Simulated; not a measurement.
# LaO2, r2SCAN0: a self-consistent calculation at fixed positions

Program: an electronic-structure code (development build), plane waves with its own PAW datasets. The cell is a known structure type with other elements put in, then strained and with its atoms displaced. It was generated, and needn't be a real material.

## Input

Lengths are in Å, energies in eV and positions fractional. Keys for the starting density, mixing and convergence are left out.

```yaml
crystal:
  lattice:
    - [0.012733, 2.859382, 2.759041]
    - [2.908105, 0.034536, 2.737239]
    - [2.894805, 2.824281, 0.047835]
  atoms:
    - { symbol: La, position: [0.98891, 0.023521, 0.029704] }
    - { symbol: O, position: [0.310798, 0.232434, 0.194647] }
    - { symbol: O, position: [0.713097, 0.756156, 0.775792] }
kpoints:
  mp_grid: { grid: [3, 4, 4], shift: [0, 0, 0] }
magnetization:
  spin_polarized: false
scf:
  occupations: { method: fermi_dirac }
hamiltonian:
  pseudopotentials: { kind: paw }
  xc: r2scan0
basis:
  ecutwfc: 500
```

## Result

The hybrid ran on the mesh above. Its free energy and density were then corrected to a 6×6×6 mesh, by adding the change that an r2SCAN run showed between the two meshes.

- Free energy: -7402.8743 eV per cell, -2467.6248 eV per atom (its zero depends on the PAW datasets)
- Valence electrons: 23
- k-points at the start of the run: 26
- Spin: not polarised

Electrons near each atom are the smooth valence density's integral over a sphere (radii in Å: La 1.40, O 0.95). The spheres may overlap, only waves up to 11 Å⁻¹ are summed, and the values aren't ionic charges.

| Atom | Electrons |
|---|---|
| La 1 | 8.33 |
| O 2 | 5.66 |
| O 3 | 5.64 |

Long-wave Fourier components of the smooth valence density, as its integral over the cell times exp(-iG·r), in electrons:

| h k l | d, Å | Re | Im |
|---|---|---|---|
| 1 1 1 | 3.285 | 4.31 | -1.24 |
| 1 0 0 | 3.265 | 1.74 | 0.54 |
| 0 1 0 | 3.229 | 5.23 | -0.66 |
| 0 0 1 | 3.209 | 6.85 | -0.63 |
| 0 1 1 | 2.895 | -4.70 | -2.32 |
| 1 0 1 | 2.824 | -5.06 | -0.58 |
| 1 1 0 | 2.724 | -4.95 | 0.06 |
| 1 -1 0 | 2.022 | 7.01 | -0.32 |
| 1 1 2 | 2.021 | 7.08 | 0.21 |
| 1 2 1 | 1.993 | 7.31 | -0.01 |
| 2 1 1 | 1.985 | 7.21 | -0.38 |
| 1 0 -1 | 1.974 | 6.26 | -0.52 |
| 0 1 -1 | 1.936 | 6.87 | -0.28 |
| 1 2 2 | 1.740 | 2.20 | -0.04 |

This state isn't known to be the ground state.
